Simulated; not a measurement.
# I6Sc2Cs2, r2SCAN with spin-orbit coupling: a self-consistent calculation at fixed positions

Program: an electronic-structure code (development build), plane waves with its own PAW datasets. The cell is a known structure type with other elements put in, at an estimated volume. It was generated, and needn't be a real material.

## Input

Lengths are in Å, energies in eV and positions fractional. Keys for the starting density, mixing and convergence are left out.

```yaml
crystal:
  lattice:
    - [8.100212, 0.0, 0.0]
    - [-4.050106, 7.014993, 0.0]
    - [0.0, 0.0, 6.662011]
  atoms:
    - { symbol: I, position: [0.1611, 0.8389, 0.25] }
    - { symbol: I, position: [0.3222, 0.1611, 0.75] }
    - { symbol: I, position: [0.1611, 0.3222, 0.25] }
    - { symbol: I, position: [0.8389, 0.1611, 0.75] }
    - { symbol: I, position: [0.6778, 0.8389, 0.25] }
    - { symbol: I, position: [0.8389, 0.6778, 0.75] }
    - { symbol: Sc, position: [0.0, 0.0, 0.0] }
    - { symbol: Sc, position: [0.0, 0.0, 0.5] }
    - { symbol: Cs, position: [0.3333, 0.6667, 0.75] }
    - { symbol: Cs, position: [0.6666, 0.3333, 0.25] }
kpoints:
  mp_grid: { grid: [3, 3, 3], shift: [0.0, 0.0, 0.0] }
magnetization:
  noncollinear: true
  spin_orbit: true
scf:
  occupations: { method: fermi_dirac }
hamiltonian:
  pseudopotentials: { kind: paw_fr }
  xc: r2scan
basis:
  ecutwfc: 500
```

## Result

- Free energy: -60736.6639 eV per cell, -6073.6664 eV per atom (its zero depends on the PAW datasets)
- Energy extrapolated to zero smearing: -60736.6071 eV per cell
- Valence electrons: 142
- k-points at the start of the run: 8
- Spin: spinor wavefunctions, with every site's spin moment under 0.01 μB

Electrons near each atom are the smooth valence density's integral over a sphere (radii in Å: I 1.40, Sc 1.40, Cs 1.40). The spheres may overlap, only waves up to 11 Å⁻¹ are summed, and the values aren't ionic charges.

| Atom | Electrons |
|---|---|
| I 1 | 15.22 |
| I 2 | 15.22 |
| I 3 | 15.22 |
| I 4 | 15.22 |
| I 5 | 15.22 |
| I 6 | 15.22 |
| Sc 7 | 9.72 |
| Sc 8 | 9.72 |
| Cs 9 | 6.68 |
| Cs 10 | 6.68 |

Long-wave Fourier components of the smooth valence density, as its integral over the cell times exp(-iG·r), in electrons:

| h k l | d, Å | Re | Im |
|---|---|---|---|
| 0 1 0 | 7.015 | 31.3 | 0.00 |
| 1 0 0 | 7.015 | 31.3 | 0.00 |
| 1 -1 0 | 7.015 | 31.3 | 0.00 |
| 0 1 1 | 4.831 | 12.1 | 0.00 |
| 0 1 -1 | 4.831 | -12.1 | 0.00 |
| 1 0 1 | 4.831 | -12.1 | 0.00 |
| 1 0 -1 | 4.831 | 12.1 | 0.00 |
| 1 -1 1 | 4.831 | 12.1 | 0.00 |
| 1 -1 -1 | 4.831 | -12.1 | 0.00 |
| 1 1 0 | 4.050 | 0.23 | 0.00 |
| 1 -2 0 | 4.050 | 0.23 | 0.00 |
| 2 -1 0 | 4.050 | 0.23 | 0.01 |
| 0 2 0 | 3.507 | -23.7 | 0.00 |
| 2 0 0 | 3.507 | -23.7 | 0.00 |

This state isn't known to be the ground state.
